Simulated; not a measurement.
# Rb2Gd2Zn2Te6, RPBE: a self-consistent calculation at fixed positions

Program: an electronic-structure code (development build), plane waves with its own PAW datasets. The cell is a known structure type with other elements put in, then strained and with its atoms displaced. It was generated, and needn't be a real material.

## Input

Lengths are in Å, energies in eV and positions fractional. Keys for the starting density, mixing and convergence are left out.

```yaml
crystal:
  lattice:
    - [4.356511, 0.006656, -0.002498]
    - [2.165659, -8.243108, 0.000402]
    - [0.006617, 0.002311, -11.521519]
  atoms:
    - { symbol: Rb, position: [0.731556, 0.511562, 0.749075] }
    - { symbol: Rb, position: [0.281351, 0.490251, 0.248336] }
    - { symbol: Gd, position: [0.98579, 0.00428, 0.004634] }
    - { symbol: Gd, position: [0.981683, 0.012361, 0.496031] }
    - { symbol: Zn, position: [0.464028, 0.085638, 0.75104] }
    - { symbol: Zn, position: [0.534316, 0.927129, 0.249937] }
    - { symbol: Te, position: [0.355623, 0.256339, 0.945465] }
    - { symbol: Te, position: [0.597536, 0.748268, 0.446077] }
    - { symbol: Te, position: [0.633886, 0.762462, 0.057748] }
    - { symbol: Te, position: [0.37959, 0.25186, 0.561751] }
    - { symbol: Te, position: [0.070036, 0.869696, 0.754353] }
    - { symbol: Te, position: [0.930546, 0.123917, 0.248334] }
kpoints:
  mp_grid: { grid: [4, 3, 2], shift: [0.0, 0.5, 0.5] }
magnetization:
  spin_polarized: false
scf:
  occupations: { method: fermi_dirac }
  lower_state_search: "off"
hamiltonian:
  pseudopotentials: { kind: paw }
  xc: rpbe
basis:
  ecutwfc: 420
```

## Result

- Free energy: -73814.7170 eV per cell, -6151.2264 eV per atom (its zero depends on the PAW datasets)
- Energy extrapolated to zero smearing: -73813.8771 eV per cell
- Valence electrons: 174
- k-points at the start of the run: 12
- Spin: not polarised

Electrons near each atom are the smooth valence density's integral over a sphere (radii in Å: Rb 1.40, Gd 1.40, Zn 1.40, Te 1.40). The spheres may overlap, only waves up to 11 Å⁻¹ are summed, and the values aren't ionic charges.

| Atom | Electrons |
|---|---|
| Rb 1 | 7.46 |
| Rb 2 | 7.46 |
| Gd 3 | 15.88 |
| Gd 4 | 15.84 |
| Zn 5 | 11.18 |
| Zn 6 | 11.22 |
| Te 7 | 14.20 |
| Te 8 | 14.16 |
| Te 9 | 14.23 |
| Te 10 | 14.24 |
| Te 11 | 14.18 |
| Te 12 | 14.27 |

Long-wave Fourier components of the smooth valence density, as its integral over the cell times exp(-iG·r), in electrons:

| h k l | d, Å | Re | Im |
|---|---|---|---|
| 0 0 1 | 11.521 | 0.82 | -0.49 |
| 0 1 0 | 8.246 | 57.8 | -2.01 |
| 0 1 -1 | 6.707 | -7.81 | 2.80 |
| 0 1 1 | 6.705 | 10.3 | -1.73 |
| 0 0 2 | 5.761 | 8.93 | -1.17 |
| 0 1 -2 | 4.723 | 5.99 | -0.21 |
| 0 1 2 | 4.722 | 3.96 | -1.19 |
| 1 0 0 | 4.215 | -6.81 | 0.80 |
| 1 1 0 | 4.209 | -2.53 | 1.77 |
| 0 2 0 | 4.123 | -0.20 | -0.90 |
| 1 0 1 | 3.960 | 17.7 | 0.12 |
| 1 0 -1 | 3.957 | -11.4 | -0.02 |
| 1 1 1 | 3.955 | -16.9 | 0.45 |
| 1 1 -1 | 3.952 | 10.6 | 3.79 |

This state isn't known to be the ground state.
